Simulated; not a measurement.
# F8Be6Sr2, r2SCAN: a self-consistent calculation at fixed positions

Program: an electronic-structure code (development build), plane waves with its own PAW datasets. The cell is a known structure type with other elements put in, at an estimated volume, with no exact symmetry. It was generated, and needn't be a real material.

## Input

Lengths are in Å, energies in eV and positions fractional. Keys for the starting density, mixing and convergence are left out.

```yaml
crystal:
  lattice:
    - [4.87050723, 0.07880848, -0.02855435]
    - [-2.36700374, 4.09971631, -0.01357377]
    - [-0.05547928, -0.06248325, 9.16622848]
  atoms:
    - { symbol: F, position: [0.660559, 0.324749, 0.249842] }
    - { symbol: F, position: [0.345075, 0.66501, 0.75942] }
    - { symbol: Be, position: [0.014373, 0.99116, 0.001909] }
    - { symbol: Be, position: [0.001066, 0.999501, 0.486538] }
    - { symbol: F, position: [0.66983, 0.007542, 0.005736] }
    - { symbol: F, position: [0.342626, 0.31114, 0.497977] }
    - { symbol: F, position: [0.973307, 0.666059, 0.999423] }
    - { symbol: F, position: [0.664152, 0.033484, 0.501941] }
    - { symbol: F, position: [0.316336, 0.341028, 0.986079] }
    - { symbol: F, position: [0.003592, 0.657449, 0.50004] }
    - { symbol: Sr, position: [0.318498, 0.631925, 0.253742] }
    - { symbol: Sr, position: [0.672701, 0.331898, 0.744381] }
    - { symbol: Be, position: [0.305241, 0.646817, 0.574466] }
    - { symbol: Be, position: [0.321496, 0.644312, 0.920965] }
    - { symbol: Be, position: [0.675192, 0.331182, 0.072832] }
    - { symbol: Be, position: [0.681971, 0.307911, 0.434242] }
kpoints:
  mp_grid: { grid: [4, 4, 2], shift: [0.0, 0.5, 0.0] }
magnetization:
  spin_polarized: false
scf:
  occupations: { method: fermi_dirac }
  lower_state_search: "off"
hamiltonian:
  pseudopotentials: { kind: paw }
  xc: r2scan
basis:
  ecutwfc: 500
```

## Result

- Free energy: -14146.4304 eV per cell, -884.1519 eV per atom (its zero depends on the PAW datasets)
- Energy extrapolated to zero smearing: -14146.3625 eV per cell
- Valence electrons: 88
- k-points at the start of the run: 16
- Spin: not polarised

Electrons near each atom are the smooth valence density's integral over a sphere (radii in Å: F 0.96, Be 1.31, Sr 1.40). The spheres may overlap, only waves up to 11 Å⁻¹ are summed, and the values aren't ionic charges.

| Atom | Electrons |
|---|---|
| F 1 | 6.81 |
| F 2 | 6.84 |
| Be 3 | 4.40 |
| Be 4 | 3.47 |
| F 5 | 6.82 |
| F 6 | 6.83 |
| F 7 | 6.87 |
| F 8 | 6.89 |
| F 9 | 6.86 |
| F 10 | 6.86 |
| Sr 11 | 8.14 |
| Sr 12 | 8.15 |
| Be 13 | 3.01 |
| Be 14 | 4.30 |
| Be 15 | 3.52 |
| Be 16 | 4.69 |

Long-wave Fourier components of the smooth valence density, as its integral over the cell times exp(-iG·r), in electrons:

| h k l | d, Å | Re | Im |
|---|---|---|---|
| 0 0 1 | 9.165 | -0.22 | 0.31 |
| 0 0 2 | 4.583 | 15.4 | 1.38 |
| 1 0 0 | 4.257 | -11.2 | 0.55 |
| 1 -1 0 | 4.138 | -12.1 | -0.39 |
| 0 1 0 | 4.137 | -12.5 | -3.16 |
| 1 0 -1 | 3.886 | -0.28 | 0.87 |
| 1 0 1 | 3.836 | 1.89 | -0.40 |
| 0 1 -1 | 3.790 | 1.21 | 2.07 |
| 1 -1 -1 | 3.776 | 3.45 | 2.11 |
| 1 -1 1 | 3.767 | 1.11 | 2.25 |
| 0 1 1 | 3.752 | -2.30 | 2.22 |
| 1 0 -2 | 3.146 | 8.26 | 1.13 |
| 1 0 2 | 3.093 | 13.1 | 0.35 |
| 0 1 -2 | 3.091 | 11.2 | 0.31 |

This state isn't known to be the ground state.
